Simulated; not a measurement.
# PrPt5, a composed functional +U: a self-consistent calculation at fixed positions

Program: an electronic-structure code (development build), plane waves with its own PAW datasets. The cell is strained, with displaced atoms. It was generated, and needn't be a real material.

## Input

Lengths are in Å, energies in eV and positions fractional. Keys for the starting density, mixing and convergence are left out.

```yaml
crystal:
  lattice:
    - [2.693607, 4.618558, 0.00661]
    - [-2.629179, 4.581361, -0.000168]
    - [0.005557, 0.003049, 4.361854]
  atoms:
    - { symbol: Pr, position: [0.005937, 0.000953, 0.998311] }
    - { symbol: Pt, position: [0.477715, 0.516046, 0.488079] }
    - { symbol: Pt, position: [0.505613, 0.998983, 0.511565] }
    - { symbol: Pt, position: [0.991052, 0.502021, 0.493315] }
    - { symbol: Pt, position: [0.331019, 0.343302, 0.991949] }
    - { symbol: Pt, position: [0.66744, 0.664783, 0.002004] }
kpoints:
  mp_grid: { grid: [4, 4, 4], shift: [0.0, 0.0, 0.0] }
magnetization:
  spin_polarized: false
scf:
  occupations: { method: cold, width: 0.1016 }
hamiltonian:
  pseudopotentials: { kind: paw }
  xc: { exchange: r2scan, correlation: pbesol }
  hubbard:
    projectors: all-electron-ortho-atomic
    sites: [{ species: Pr, l: f, u: 4.0, j: 0.93 }]
basis:
  ecutwfc: 500
```

## Result

- Free energy: -69712.6584 eV per cell, -11618.7764 eV per atom (its zero depends on the PAW datasets)
- Energy extrapolated to zero smearing: -69712.6575 eV per cell
- Valence electrons: 103
- k-points at the start of the run: 36
- Spin: not polarised

Electrons near each atom are the smooth valence density's integral over a sphere (radii in Å: Pr 1.40, Pt 1.40). The spheres may overlap, only waves up to 11 Å⁻¹ are summed, and the values aren't ionic charges.

| Atom | Electrons |
|---|---|
| Pr 1 | 10.34 |
| Pt 2 | 17.28 |
| Pt 3 | 17.27 |
| Pt 4 | 17.26 |
| Pt 5 | 17.25 |
| Pt 6 | 17.26 |

Eigenvalues of the Hubbard occupation matrices (for one spin):

- Pr 1 4f: 0.01 0.01 0.01 0.02 0.02 0.04 0.98

Long-wave Fourier components of the smooth valence density, as its integral over the cell times exp(-iG·r), in electrons:

| h k l | d, Å | Re | Im |
|---|---|---|---|
| 1 0 0 | 4.635 | -19.8 | -1.10 |
| 1 1 0 | 4.600 | -19.4 | 0.25 |
| 0 1 0 | 4.579 | -20.9 | 2.06 |
| 0 0 1 | 4.362 | -5.54 | 0.00 |
| 1 0 1 | 3.181 | 6.54 | -0.33 |
| 1 0 -1 | 3.172 | 5.49 | 0.89 |
| 1 1 1 | 3.167 | 5.84 | -1.67 |
| 1 1 -1 | 3.163 | 7.13 | 1.01 |
| 0 1 -1 | 3.161 | 4.44 | -3.06 |
| 0 1 1 | 3.156 | 5.82 | 0.90 |
| 2 1 0 | 2.673 | 14.3 | -4.00 |
| 1 -1 0 | 2.661 | 13.7 | 2.46 |
| 1 2 0 | 2.641 | 13.8 | 0.01 |
| 2 0 0 | 2.317 | 18.9 | 2.22 |

This state isn't known to be the ground state.
